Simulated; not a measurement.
# H2Si2Ga2Ca2, a composed functional: a self-consistent calculation at fixed positions

Program: an electronic-structure code (development build), plane waves with its own PAW datasets. The cell is a slab in vacuum. It was generated, and needn't be a real material.

## Input

Lengths are in Å, energies in eV and positions fractional. Keys for the starting density, mixing and convergence are left out.

```yaml
crystal:
  lattice:
    - [4.234222, 0.0, 0.0]
    - [-2.13778, 3.65625, 0.0]
    - [0.0, 0.0, 24.76310291]
  atoms:
    - { symbol: H, position: [0.678527, 0.354822, 0.34325262] }
    - { symbol: H, position: [0.656637, 0.350126, 0.54219521] }
    - { symbol: Si, position: [0.330769, 0.702129, 0.43147132] }
    - { symbol: Si, position: [0.228858, 0.635324, 0.63661718] }
    - { symbol: Ga, position: [0.649247, 0.305731, 0.46532395] }
    - { symbol: Ga, position: [0.670299, 0.353454, 0.65674738] }
    - { symbol: Ca, position: [0.006645, 0.009273, 0.34802917] }
    - { symbol: Ca, position: [0.938546, 0.979931, 0.54850697] }
kpoints:
  mp_grid: { grid: [5, 5, 1], shift: [0.5, 0.5, 0.0] }
magnetization:
  spin_polarized: false
scf:
  occupations: { method: fermi_dirac, width: 0.046 }
  lower_state_search: "off"
hamiltonian:
  pseudopotentials: { kind: paw }
  xc:
    exchange: { pbe: { weight: 1.0, kappa: 0.659, mu: 0.1908 } }
    correlation: pbe
efield:
  axis: 3
  dipole_correction: true
  amplitude: -0.205
basis:
  ecutwfc: 420
```

## Result

- Free energy: -12443.5520 eV per cell, -1555.4440 eV per atom (its zero depends on the PAW datasets)
- Energy extrapolated to zero smearing: -12443.5473 eV per cell
- Valence electrons: 56
- k-points at the start of the run: 13
- Spin: not polarised

Electrons near each atom are the smooth valence density's integral over a sphere (radii in Å: H 0.66, Si 1.40, Ga 1.40, Ca 1.40). The spheres may overlap, only waves up to 11 Å⁻¹ are summed, and the values aren't ionic charges.

| Atom | Electrons |
|---|---|
| H 1 | 0.60 |
| H 2 | 0.62 |
| Si 3 | 3.18 |
| Si 4 | 3.37 |
| Ga 5 | 12.08 |
| Ga 6 | 12.07 |
| Ca 7 | 8.34 |
| Ca 8 | 8.39 |

Long-wave Fourier components of the smooth valence density, as its integral over the cell times exp(-iG·r), in electrons:

| h k l | d, Å | Re | Im |
|---|---|---|---|
| 0 0 1 | 24.763 | -42.6 | 3.70 |
| 0 0 2 | 12.382 | 13.6 | -3.19 |
| 0 0 3 | 8.254 | 7.73 | -1.62 |
| 0 0 4 | 6.191 | -8.00 | 6.73 |
| 0 0 5 | 4.953 | -6.11 | -8.07 |
| 0 0 6 | 4.127 | 16.6 | 5.31 |
| 1 -1 0 | 3.673 | -0.34 | -15.0 |
| 0 1 0 | 3.656 | 0.58 | -15.2 |
| 1 0 0 | 3.655 | 0.25 | 17.2 |
| 1 -1 1 | 3.634 | 5.15 | 5.11 |
| 1 -1 -1 | 3.634 | -4.08 | 16.7 |
| 0 1 1 | 3.617 | 2.17 | 3.82 |
| 0 1 -1 | 3.617 | -4.37 | 19.4 |
| 1 0 1 | 3.616 | -4.97 | -18.7 |

This state isn't known to be the ground state.
